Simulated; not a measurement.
# Au8K, PBE: a self-consistent calculation at fixed positions

Program: an electronic-structure code (development build), plane waves with its own PAW datasets. The system is an isolated atom, molecule or cluster in a periodic box.

## Input

Lengths are in Å, energies in eV and positions fractional. Keys for the starting density, mixing and convergence are left out.

```yaml
crystal:
  lattice:
    - [16.6708, 0.0, 0.0]
    - [0.0, 16.6708, 0.0]
    - [0.0, 0.0, 16.6708]
  atoms:
    - { symbol: Au, position: [0.581739571, 0.308965189, 0.544634494] }
    - { symbol: Au, position: [0.418260429, 0.308965189, 0.455365506] }
    - { symbol: Au, position: [0.308965189, 0.418260429, 0.544634494] }
    - { symbol: Au, position: [0.308965189, 0.581739571, 0.455365506] }
    - { symbol: Au, position: [0.691034811, 0.581739571, 0.544634494] }
    - { symbol: Au, position: [0.418260429, 0.691034811, 0.544634494] }
    - { symbol: Au, position: [0.581739571, 0.691034811, 0.455365506] }
    - { symbol: Au, position: [0.691034811, 0.418260429, 0.455365506] }
    - { symbol: K, position: [0.5, 0.5, 0.5] }
kpoints:
  mp_grid: { grid: [1, 1, 1], shift: [0.0, 0.0, 0.0] }
magnetization:
  spin_polarized: false
scf:
  occupations: { method: fermi_dirac }
  lower_state_search: "off"
hamiltonian:
  pseudopotentials: { kind: paw }
  xc: pbe
total_charge: -1
basis:
  ecutwfc: 420
```

## Result

- Free energy: -106724.8324 eV per cell, -11858.3147 eV per atom (its zero depends on the PAW datasets)
- Energy extrapolated to zero smearing: -106724.8194 eV per cell
- Valence electrons: 162
- k-points at the start of the run: 1
- Spin: not polarised

Electrons near each atom are the smooth valence density's integral over a sphere (radii in Å: Au 1.40, K 1.40). The spheres may overlap, only waves up to 11 Å⁻¹ are summed, and the values aren't ionic charges.

| Atom | Electrons |
|---|---|
| Au 1 | 17.61 |
| Au 2 | 17.61 |
| Au 3 | 17.61 |
| Au 4 | 17.61 |
| Au 5 | 17.61 |
| Au 6 | 17.61 |
| Au 7 | 17.61 |
| Au 8 | 17.61 |
| K 9 | 7.80 |

Long-wave Fourier components of the smooth valence density, as its integral over the cell times exp(-iG·r), in electrons:

| h k l | d, Å | Re | Im |
|---|---|---|---|
| 0 0 1 | 16.671 | -153 | 0.00 |
| 0 1 0 | 16.671 | -101 | 0.00 |
| 1 0 0 | 16.671 | -101 | 0.00 |
| 0 1 1 | 11.788 | 95.9 | 0.00 |
| 0 1 -1 | 11.788 | 95.9 | 0.00 |
| 1 0 1 | 11.788 | 95.9 | 0.00 |
| 1 0 -1 | 11.788 | 95.9 | 0.00 |
| 1 1 0 | 11.788 | 54.9 | 0.00 |
| 1 -1 0 | 11.788 | 54.9 | 0.00 |
| 1 1 1 | 9.625 | -52.1 | 0.00 |
| 1 1 -1 | 9.625 | -52.1 | 0.00 |
| 1 -1 1 | 9.625 | -52.1 | 0.00 |
| 1 -1 -1 | 9.625 | -52.1 | 0.00 |
| 0 0 2 | 8.335 | 129 | 0.00 |

This state isn't known to be the ground state.
